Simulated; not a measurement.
# Si4Ir4Er4, r2SCAN: a self-consistent calculation at fixed positions

Program: an electronic-structure code (development build), plane waves with its own PAW datasets. The cell matches entry 1526727 of the Crystallography Open Database, at 1.014 times its volume per atom.

## Input

Lengths are in Å, energies in eV and positions fractional. Keys for the starting density, mixing and convergence are left out.

```yaml
crystal:
  lattice:
    - [6.76528136, 0.0, 0.0]
    - [0.0, 4.17822523, 0.0]
    - [0.0, 0.0, 7.47809297]
  atoms:
    - { symbol: Si, position: [0.255, 0.25, 0.3733] }
    - { symbol: Si, position: [0.245, 0.75, 0.8733] }
    - { symbol: Si, position: [0.755, 0.25, 0.1267] }
    - { symbol: Si, position: [0.745, 0.75, 0.6267] }
    - { symbol: Ir, position: [0.155, 0.25, 0.0709] }
    - { symbol: Ir, position: [0.345, 0.75, 0.5709] }
    - { symbol: Ir, position: [0.655, 0.25, 0.4291] }
    - { symbol: Ir, position: [0.845, 0.75, 0.9291] }
    - { symbol: Er, position: [0.0099, 0.25, 0.6884] }
    - { symbol: Er, position: [0.4901, 0.75, 0.1884] }
    - { symbol: Er, position: [0.5099, 0.25, 0.8116] }
    - { symbol: Er, position: [0.9901, 0.75, 0.3116] }
kpoints:
  mp_grid: { grid: [3, 4, 3], shift: [0.5, 0.0, 0.5] }
magnetization:
  spin_polarized: false
scf:
  occupations: { method: fermi_dirac, width: 0.0665 }
  lower_state_search: standard
hamiltonian:
  pseudopotentials: { kind: paw }
  xc: r2scan
basis:
  ecutwfc: 500
```

## Result

- Free energy: -98747.7460 eV per cell, -8228.9788 eV per atom (its zero depends on the PAW datasets)
- Energy extrapolated to zero smearing: -98747.3225 eV per cell
- Valence electrons: 172
- k-points at the start of the run: 12
- Spin: not polarised

Electrons near each atom are the smooth valence density's integral over a sphere (radii in Å: Si 1.40, Ir 1.40, Er 1.40). The spheres may overlap, only waves up to 11 Å⁻¹ are summed, and the values aren't ionic charges.

| Atom | Electrons |
|---|---|
| Si 1 | 3.67 |
| Si 2 | 3.67 |
| Si 3 | 3.67 |
| Si 4 | 3.67 |
| Ir 5 | 16.09 |
| Ir 6 | 16.09 |
| Ir 7 | 16.09 |
| Ir 8 | 16.09 |
| Er 9 | 20.13 |
| Er 10 | 20.13 |
| Er 11 | 20.13 |
| Er 12 | 20.13 |

Long-wave Fourier components of the smooth valence density, as its integral over the cell times exp(-iG·r), in electrons:

| h k l | d, Å | Re | Im |
|---|---|---|---|
| 1 0 1 | 5.017 | 0.56 | 0.00 |
| 1 0 -1 | 5.017 | 0.56 | 0.00 |
| 0 0 2 | 3.739 | -17.2 | 0.00 |
| 0 1 1 | 3.647 | 35.0 | 0.00 |
| 0 1 -1 | 3.647 | -35.0 | 0.00 |
| 2 0 0 | 3.383 | 39.6 | 0.00 |
| 1 0 2 | 3.272 | -25.3 | 0.00 |
| 1 0 -2 | 3.272 | 25.3 | 0.00 |
| 1 1 1 | 3.211 | -26.8 | 0.00 |
| 1 1 -1 | 3.211 | -26.8 | 0.00 |
| 1 -1 1 | 3.211 | 26.8 | 0.00 |
| 1 -1 -1 | 3.211 | 26.8 | 0.00 |
| 2 0 1 | 3.082 | -9.53 | 0.00 |
| 2 0 -1 | 3.082 | 9.53 | 0.00 |

This state isn't known to be the ground state.
